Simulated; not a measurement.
# SiNiYb, PBE: a self-consistent calculation at fixed positions

Program: an electronic-structure code (development build), plane waves with its own PAW datasets. The cell is a known structure type with other elements put in, then strained and with its atoms displaced. It was generated, and needn't be a real material.

## Input

Lengths are in Å, energies in eV and positions fractional. Keys for the starting density, mixing and convergence are left out.

```yaml
crystal:
  lattice:
    - [-0.022209, 2.973209, 2.915314]
    - [2.960263, 0.015054, 2.87805]
    - [2.945949, 2.921631, 0.029369]
  atoms:
    - { symbol: Si, position: [0.966519, 0.041344, 0.003609] }
    - { symbol: Ni, position: [0.312873, 0.228244, 0.236758] }
    - { symbol: Yb, position: [0.485574, 0.496671, 0.511467] }
kpoints:
  mp_grid: { grid: [5, 5, 5], shift: [0.5, 0.5, 0.0] }
magnetization:
  spin_polarized: false
scf:
  occupations: { method: fermi_dirac }
  lower_state_search: "off"
hamiltonian:
  pseudopotentials: { kind: paw }
  xc: pbe
basis:
  ecutwfc: 420
```

## Result

- Free energy: -20271.0423 eV per cell, -6757.0141 eV per atom (its zero depends on the PAW datasets)
- Energy extrapolated to zero smearing: -20270.9508 eV per cell
- Valence electrons: 46
- k-points at the start of the run: 63
- Spin: not polarised

Electrons near each atom are the smooth valence density's integral over a sphere (radii in Å: Si 1.40, Ni 1.38, Yb 1.40). The spheres may overlap, only waves up to 11 Å⁻¹ are summed, and the values aren't ionic charges.

| Atom | Electrons |
|---|---|
| Si 1 | 3.48 |
| Ni 2 | 18.13 |
| Yb 3 | 22.41 |

Long-wave Fourier components of the smooth valence density, as its integral over the cell times exp(-iG·r), in electrons:

| h k l | d, Å | Re | Im |
|---|---|---|---|
| 1 0 0 | 3.424 | -21.8 | -14.6 |
| 1 1 1 | 3.390 | -13.6 | 13.4 |
| 0 1 0 | 3.365 | -14.1 | -15.0 |
| 0 0 1 | 3.344 | -14.8 | -13.0 |
| 0 1 1 | 2.964 | 4.05 | -4.11 |
| 1 0 1 | 2.939 | 4.36 | 4.66 |
| 1 1 0 | 2.881 | 3.92 | 5.16 |
| 1 -1 0 | 2.100 | 21.8 | -4.60 |
| 2 1 1 | 2.082 | 21.3 | -4.21 |
| 1 1 2 | 2.074 | 23.1 | -1.39 |
| 1 0 -1 | 2.069 | 21.6 | -2.95 |
| 1 2 1 | 2.063 | 23.0 | 0.29 |
| 0 1 -1 | 2.034 | 22.6 | 1.66 |
| 1 -1 -1 | 1.792 | -4.97 | 6.16 |

This state isn't known to be the ground state.
